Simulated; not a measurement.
# Mg2In2, a composed functional: a self-consistent calculation at fixed positions

Program: an electronic-structure code (development build), plane waves with its own PAW datasets. The cell is a slab in vacuum. It was generated, and needn't be a real material.

## Input

Lengths are in Å, energies in eV and positions fractional. Keys for the starting density, mixing and convergence are left out.

```yaml
crystal:
  lattice:
    - [4.654514, 0.0, 0.0]
    - [0.135797, -4.351051, 0.0]
    - [0.0, 0.0, 19.38779851]
  atoms:
    - { symbol: Mg, position: [0.097493, 0.447123, 0.55585586] }
    - { symbol: Mg, position: [0.549658, 0.428656, 0.43842007] }
    - { symbol: In, position: [0.043024, 0.020346, 0.45777851] }
    - { symbol: In, position: [0.585297, 0.933516, 0.56157993] }
kpoints:
  mp_grid: { grid: [4, 4, 1], shift: [0.0, 0.0, 0.0] }
magnetization:
  spin_polarized: false
scf:
  occupations: { method: fermi_dirac }
  lower_state_search: "off"
hamiltonian:
  pseudopotentials: { kind: paw }
  xc: { exchange: r2scan, correlation: pbe }
efield:
  axis: 3
  dipole_correction: true
basis:
  ecutwfc: 500
```

## Result

- Free energy: -15073.8698 eV per cell, -3768.4674 eV per atom (its zero depends on the PAW datasets)
- Energy extrapolated to zero smearing: -15073.8377 eV per cell
- Valence electrons: 46
- k-points at the start of the run: 10
- Spin: not polarised

Electrons near each atom are the smooth valence density's integral over a sphere (radii in Å: Mg 1.40, In 1.40). The spheres may overlap, only waves up to 11 Å⁻¹ are summed, and the values aren't ionic charges.

| Atom | Electrons |
|---|---|
| Mg 1 | 8.80 |
| Mg 2 | 8.71 |
| In 3 | 11.48 |
| In 4 | 11.40 |

Long-wave Fourier components of the smooth valence density, as the integral over the cell of the density times exp(-iG·r), in electrons:

| h k l | d, Å | Re | Im |
|---|---|---|---|
| 0 0 1 | 19.388 | -42.6 | 1.15 |
| 0 0 2 | 9.694 | 33.3 | -1.84 |
| 0 0 3 | 6.463 | -20.6 | 1.84 |
| 0 0 4 | 4.847 | 7.03 | -1.16 |
| 1 0 0 | 4.652 | -0.02 | 0.21 |
| 1 0 1 | 4.524 | -0.55 | -0.71 |
| 1 0 -1 | 4.524 | -0.33 | 0.68 |
| 0 1 0 | 4.351 | 3.78 | -3.45 |
| 0 1 1 | 4.245 | -5.89 | 4.20 |
| 0 1 -1 | 4.245 | -1.34 | 2.37 |
| 1 0 2 | 4.194 | 1.74 | 0.63 |
| 1 0 -2 | 4.194 | 1.53 | -1.63 |
| 0 1 2 | 3.970 | 7.25 | -4.18 |
| 0 1 -2 | 3.970 | -0.85 | -1.40 |

This state isn't known to be the ground state.
